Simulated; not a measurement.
# B2Ru3Er, PBE: a self-consistent calculation at fixed positions

Program: an electronic-structure code (development build), plane waves with its own PAW datasets. The cell matches entry 1510672 of the Crystallography Open Database, at 0.982 times its volume per atom.

## Input

Lengths are in Å, energies in eV and positions fractional. Keys for the starting density, mixing and convergence are left out.

```yaml
crystal:
  lattice:
    - [2.716867, 4.705751, 0.0]
    - [-2.716867, 4.705751, 0.0]
    - [0.0, 0.0, 2.998642]
  atoms:
    - { symbol: B, position: [0.3333, 0.3334, 0.0] }
    - { symbol: B, position: [0.6666, 0.6667, 0.0] }
    - { symbol: Ru, position: [0.5, 0.5, 0.5] }
    - { symbol: Ru, position: [0.5, 0.0, 0.5] }
    - { symbol: Ru, position: [0.0, 0.5, 0.5] }
    - { symbol: Er, position: [0.0, 0.0, 0.0] }
kpoints:
  mp_grid: { grid: [4, 4, 6], shift: [0.0, 0.0, 0.5] }
magnetization:
  spin_polarized: false
scf:
  occupations: { method: fermi_dirac }
  lower_state_search: "off"
hamiltonian:
  pseudopotentials: { kind: paw }
  xc: pbe
basis:
  ecutwfc: 420
```

## Result

- Free energy: -30036.3203 eV per cell, -5006.0534 eV per atom (its zero depends on the PAW datasets)
- Energy extrapolated to zero smearing: -30036.0260 eV per cell
- Valence electrons: 76
- k-points at the start of the run: 21
- Spin: not polarised

Electrons near each atom are the smooth valence density's integral over a sphere (radii in Å: B 1.15, Ru 1.40, Er 1.40). The spheres may overlap, only waves up to 11 Å⁻¹ are summed, and the values aren't ionic charges.

| Atom | Electrons |
|---|---|
| B 1 | 3.25 |
| B 2 | 3.25 |
| Ru 3 | 15.58 |
| Ru 4 | 15.58 |
| Ru 5 | 15.58 |
| Er 6 | 20.13 |

Long-wave Fourier components of the smooth valence density, as its integral over the cell times exp(-iG·r), in electrons:

| h k l | d, Å | Re | Im |
|---|---|---|---|
| 0 1 0 | 4.706 | 3.07 | 0.00 |
| 1 0 0 | 4.706 | 3.07 | 0.00 |
| 1 1 0 | 4.706 | 3.07 | 0.00 |
| 0 0 1 | 2.999 | -11.6 | 0.00 |
| 1 -1 0 | 2.717 | 6.98 | 0.00 |
| 1 2 0 | 2.717 | 6.98 | 0.00 |
| 2 1 0 | 2.717 | 6.98 | 0.00 |
| 0 1 1 | 2.529 | 19.9 | 0.00 |
| 0 1 -1 | 2.529 | 19.9 | 0.00 |
| 1 0 1 | 2.529 | 19.9 | 0.00 |
| 1 0 -1 | 2.529 | 19.9 | 0.00 |
| 1 1 1 | 2.529 | 19.9 | 0.00 |
| 1 1 -1 | 2.529 | 19.9 | 0.00 |
| 0 2 0 | 2.353 | 33.1 | 0.00 |

This state isn't known to be the ground state.
